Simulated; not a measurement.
# Ag2Al2S4, PBE: a self-consistent calculation at fixed positions

Program: an electronic-structure code (development build), plane waves with its own PAW datasets. The cell is a slab in vacuum. It was generated, and needn't be a real material.

## Input

Lengths are in Å, energies in eV and positions fractional. Keys for the starting density, mixing and convergence are left out.

```yaml
crystal:
  lattice:
    - [7.969462, 0.0, 0.0]
    - [-3.954695, 9.552202, 0.0]
    - [0.0, 0.0, 9.523849]
  atoms:
    - { symbol: Ag, position: [0.224956, 0.716895, 0.142103] }
    - { symbol: Ag, position: [0.835473, 0.427607, 0.058346] }
    - { symbol: Al, position: [0.731638, 0.737111, 0.170646] }
    - { symbol: Al, position: [0.326042, 0.417772, 0.062586] }
    - { symbol: S, position: [0.611541, 0.496464, 0.136528] }
    - { symbol: S, position: [0.67975, 0.140632, 0.072773] }
    - { symbol: S, position: [0.115197, 0.46486, 0.182527] }
    - { symbol: S, position: [0.238432, 0.165379, 0.054057] }
kpoints:
  mp_grid: { grid: [3, 2, 1], shift: [0.5, 0.5, 0.0] }
magnetization:
  spin_polarized: false
scf:
  occupations: { method: fermi_dirac }
  lower_state_search: "off"
hamiltonian:
  pseudopotentials: { kind: paw }
  xc: pbe
basis:
  ecutwfc: 420
```

## Result

- Free energy: -19859.5478 eV per cell, -2482.4435 eV per atom (its zero depends on the PAW datasets)
- Energy extrapolated to zero smearing: -19859.4245 eV per cell
- Valence electrons: 68
- k-points at the start of the run: 3
- Spin: not polarised

Electrons near each atom are the smooth valence density's integral over a sphere (radii in Å: Ag 1.40, Al 1.40, S 1.32). The spheres may overlap, only waves up to 11 Å⁻¹ are summed, and the values aren't ionic charges.

| Atom | Electrons |
|---|---|
| Ag 1 | 17.84 |
| Ag 2 | 18.07 |
| Al 3 | 1.71 |
| Al 4 | 2.14 |
| S 5 | 5.51 |
| S 6 | 4.85 |
| S 7 | 5.33 |
| S 8 | 4.98 |

Long-wave Fourier components of the smooth valence density, as its integral over the cell times exp(-iG·r), in electrons:

| h k l | d, Å | Re | Im |
|---|---|---|---|
| 0 1 0 | 9.552 | -26.7 | 0.10 |
| 0 0 1 | 9.524 | 47.8 | -37.3 |
| 1 0 0 | 7.363 | 8.53 | -2.52 |
| 1 -1 0 | 7.347 | -27.7 | -7.77 |
| 0 1 1 | 6.744 | -11.0 | 10.6 |
| 0 1 -1 | 6.744 | -25.7 | -20.3 |
| 1 0 1 | 5.825 | -0.66 | -1.65 |
| 1 0 -1 | 5.825 | 13.4 | 6.95 |
| 1 -1 1 | 5.817 | -21.4 | 7.70 |
| 1 -1 -1 | 5.817 | -19.1 | -25.0 |
| 1 1 0 | 4.983 | 9.87 | -8.13 |
| 1 -2 0 | 4.967 | 17.3 | 14.8 |
| 0 2 0 | 4.776 | 0.00 | 0.74 |
| 0 0 2 | 4.762 | 11.1 | -42.2 |

This state isn't known to be the ground state.
